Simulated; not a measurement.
# LuAu, a composed functional: a self-consistent calculation at fixed positions

Program: an electronic-structure code (development build), plane waves with its own PAW datasets. The cell is a known structure type with other elements put in, at an estimated volume. It was generated, and needn't be a real material.

## Input

Lengths are in Å, energies in eV and positions fractional. Keys for the starting density, mixing and convergence are left out.

```yaml
crystal:
  lattice:
    - [3.852541, 0.0, 0.0]
    - [0.0, 3.852541, 0.0]
    - [0.0, 0.0, 3.852541]
  atoms:
    - { symbol: Lu, position: [0.0, 0.0, 0.0] }
    - { symbol: Au, position: [0.5, 0.5, 0.5] }
kpoints:
  mp_grid: { grid: [3, 3, 3], shift: [0, 0, 0] }
magnetization:
  spin_polarized: false
scf:
  occupations: { method: cold, width: 0.2308 }
hamiltonian:
  pseudopotentials: { kind: paw }
  xc:
    exchange: pbe
    correlation: pbe
    exx: { coeff: 0.214, omega: 0.265 }
basis:
  ecutwfc: 420
```

## Result

The hybrid ran on the mesh above. Its free energy and density were then corrected to a 5×5×5 mesh, by adding the change that a PBE run showed between the two meshes.

- Free energy: -27884.9440 eV per cell, -13942.4720 eV per atom (its zero depends on the PAW datasets)
- Valence electrons: 44
- k-points at the start of the run: 4
- Spin: not polarised

Electrons near each atom are the smooth valence density's integral over a sphere (radii in Å: Lu 1.40, Au 1.40). The spheres may overlap, only waves up to 11 Å⁻¹ are summed, and the values aren't ionic charges.

| Atom | Electrons |
|---|---|
| Lu 1 | 22.55 |
| Au 2 | 17.73 |

Long-wave Fourier components of the smooth valence density, as its integral over the cell times exp(-iG·r), in electrons:

| h k l | d, Å | Re | Im |
|---|---|---|---|
| 0 0 1 | 3.853 | 5.17 | 0.00 |
| 0 1 0 | 3.853 | 5.17 | 0.00 |
| 1 0 0 | 3.853 | 5.17 | 0.00 |
| 0 1 1 | 2.724 | 26.8 | 0.00 |
| 0 1 -1 | 2.724 | 26.8 | 0.00 |
| 1 0 1 | 2.724 | 26.8 | 0.00 |
| 1 0 -1 | 2.724 | 26.8 | 0.00 |
| 1 1 0 | 2.724 | 26.8 | 0.00 |
| 1 -1 0 | 2.724 | 26.8 | 0.00 |
| 1 1 1 | 2.224 | 5.70 | 0.00 |
| 1 1 -1 | 2.224 | 5.70 | 0.00 |
| 1 -1 1 | 2.224 | 5.70 | 0.00 |
| 1 -1 -1 | 2.224 | 5.70 | 0.00 |
| 0 0 2 | 1.926 | 18.7 | 0.00 |

This state isn't known to be the ground state.
